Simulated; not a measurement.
# Cd2Ce2, PBE: a self-consistent calculation at fixed positions

Program: an electronic-structure code (development build), plane waves with its own PAW datasets. The cell matches entry 9008810 of the Crystallography Open Database, at 1.000 times its volume per atom.

## Input

Lengths are in Å, energies in eV and positions fractional. Keys for the starting density, mixing and convergence are left out.

```yaml
crystal:
  lattice:
    - [7.71965555, 0.0, 0.0]
    - [0.0, 3.85982777, 0.0]
    - [0.0, 0.0, 3.85982777]
  atoms:
    - { symbol: Cd, position: [0.0, 0.0, 0.0] }
    - { symbol: Cd, position: [0.5, 0.0, 0.0] }
    - { symbol: Ce, position: [0.25, 0.5, 0.5] }
    - { symbol: Ce, position: [0.75, 0.5, 0.5] }
kpoints:
  mp_grid: { grid: [3, 5, 5], shift: [0.0, 0.0, 0.0] }
magnetization:
  spin_polarized: true
scf:
  occupations: { method: fermi_dirac }
hamiltonian:
  pseudopotentials: { kind: paw }
  xc: pbe
basis:
  ecutwfc: 420
```

## Result

- Free energy: -29660.8739 eV per cell, -7415.2185 eV per atom (its zero depends on the PAW datasets)
- Energy extrapolated to zero smearing: -29660.6122 eV per cell
- Valence electrons: 64
- k-points at the start of the run: 12
- Spin: collinear
- Total spin moment of the cell: about 2.7 μB

Electrons near each atom are the smooth valence density's integral over a sphere (radii in Å: Cd 1.40, Ce 1.40). The spheres may overlap, only waves up to 11 Å⁻¹ are summed, and the values aren't ionic charges. The spin moments are the program's own, from other spheres that don't overlap.

| Atom | Electrons | Spin moment, μB |
|---|---|---|
| Cd 1 | 18.81 | 0.03 |
| Cd 2 | 18.81 | 0.03 |
| Ce 3 | 9.31 | 1.07 |
| Ce 4 | 9.31 | 1.07 |

Long-wave Fourier components of the smooth valence density, as its integral over the cell times exp(-iG·r), in electrons:

| h k l | d, Å | Re | Im |
|---|---|---|---|
| 2 0 0 | 3.860 | 18.2 | 0.00 |
| 0 0 1 | 3.860 | 18.2 | 0.00 |
| 0 1 0 | 3.860 | 18.2 | 0.00 |
| 2 0 1 | 2.729 | 32.7 | 0.00 |
| 2 0 -1 | 2.729 | 32.7 | 0.00 |
| 2 1 0 | 2.729 | 32.7 | 0.00 |
| 2 -1 0 | 2.729 | 32.7 | 0.00 |
| 0 1 1 | 2.729 | 32.7 | 0.00 |
| 0 1 -1 | 2.729 | 32.7 | 0.00 |
| 2 1 1 | 2.228 | 15.9 | 0.00 |
| 2 1 -1 | 2.228 | 15.9 | 0.00 |
| 2 -1 1 | 2.228 | 15.9 | 0.00 |
| 2 -1 -1 | 2.228 | 15.9 | 0.00 |
| 4 0 0 | 1.930 | 20.3 | 0.00 |

This state isn't known to be the ground state. An open f shell has many self-consistent states, and a run often ends in a higher one.
